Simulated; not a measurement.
# RbZn4As3, a composed functional: a self-consistent calculation at fixed positions

Program: an electronic-structure code (development build), plane waves with its own PAW datasets. The cell is a slab in vacuum. It was generated, and needn't be a real material.

## Input

Lengths are in Å, energies in eV and positions fractional. Keys for the starting density, mixing and convergence are left out.

```yaml
crystal:
  lattice:
    - [4.180634, 0.0, 0.0]
    - [0.056421, -10.401228, 0.0]
    - [0.0, 0.0, 19.39017249]
  atoms:
    - { symbol: Rb, position: [0.013733, 0.510296, 0.43836639] }
    - { symbol: Zn, position: [0.015637, 0.174536, 0.54345287] }
    - { symbol: Zn, position: [0.53077, 0.160871, 0.45181798] }
    - { symbol: Zn, position: [0.976815, 0.833301, 0.55738414] }
    - { symbol: Zn, position: [0.570497, 0.874214, 0.45156705] }
    - { symbol: As, position: [0.558949, 0.285974, 0.54621718] }
    - { symbol: As, position: [0.561831, 0.69293, 0.56163361] }
    - { symbol: As, position: [0.006897, 0.974879, 0.44112312] }
kpoints:
  mp_grid: { grid: [4, 2, 1], shift: [0.0, 0.0, 0.0] }
magnetization:
  spin_polarized: false
scf:
  occupations: { method: fermi_dirac }
  lower_state_search: "off"
hamiltonian:
  pseudopotentials: { kind: paw }
  xc: { exchange: { b88: 0.79, rpbe: 0.21 }, correlation: pbe }
efield:
  axis: 3
  dipole_correction: true
basis:
  ecutwfc: 420
```

## Result

- Free energy: -31184.0886 eV per cell, -3898.0111 eV per atom (its zero depends on the PAW datasets)
- Energy extrapolated to zero smearing: -31184.0650 eV per cell
- Valence electrons: 102
- k-points at the start of the run: 6
- Spin: not polarised

Electrons near each atom are the smooth valence density's integral over a sphere (radii in Å: Rb 1.40, Zn 1.40, As 1.40). The spheres may overlap, only waves up to 11 Å⁻¹ are summed, and the values aren't ionic charges.

| Atom | Electrons |
|---|---|
| Rb 1 | 7.44 |
| Zn 2 | 11.29 |
| Zn 3 | 11.23 |
| Zn 4 | 11.19 |
| Zn 5 | 11.42 |
| As 6 | 14.21 |
| As 7 | 13.90 |
| As 8 | 14.24 |

Long-wave Fourier components of the smooth valence density, as its integral over the cell times exp(-iG·r), in electrons:

| h k l | d, Å | Re | Im |
|---|---|---|---|
| 0 0 1 | 19.390 | -95.1 | 1.59 |
| 0 1 0 | 10.401 | 23.2 | 0.49 |
| 0 0 2 | 9.695 | 76.1 | -3.10 |
| 0 1 1 | 9.166 | -23.2 | -5.60 |
| 0 1 -1 | 9.166 | -20.6 | 6.26 |
| 0 1 2 | 7.092 | 20.2 | 8.38 |
| 0 1 -2 | 7.092 | 16.3 | -13.4 |
| 0 0 3 | 6.463 | -49.3 | 4.40 |
| 0 1 3 | 5.490 | -14.5 | -8.84 |
| 0 1 -3 | 5.490 | -11.4 | 19.4 |
| 0 2 0 | 5.201 | -18.6 | 1.92 |
| 0 2 1 | 5.023 | 20.0 | -17.6 |
| 0 2 -1 | 5.023 | 15.7 | 14.1 |
| 0 0 4 | 4.848 | 20.0 | -5.31 |

This state isn't known to be the ground state.
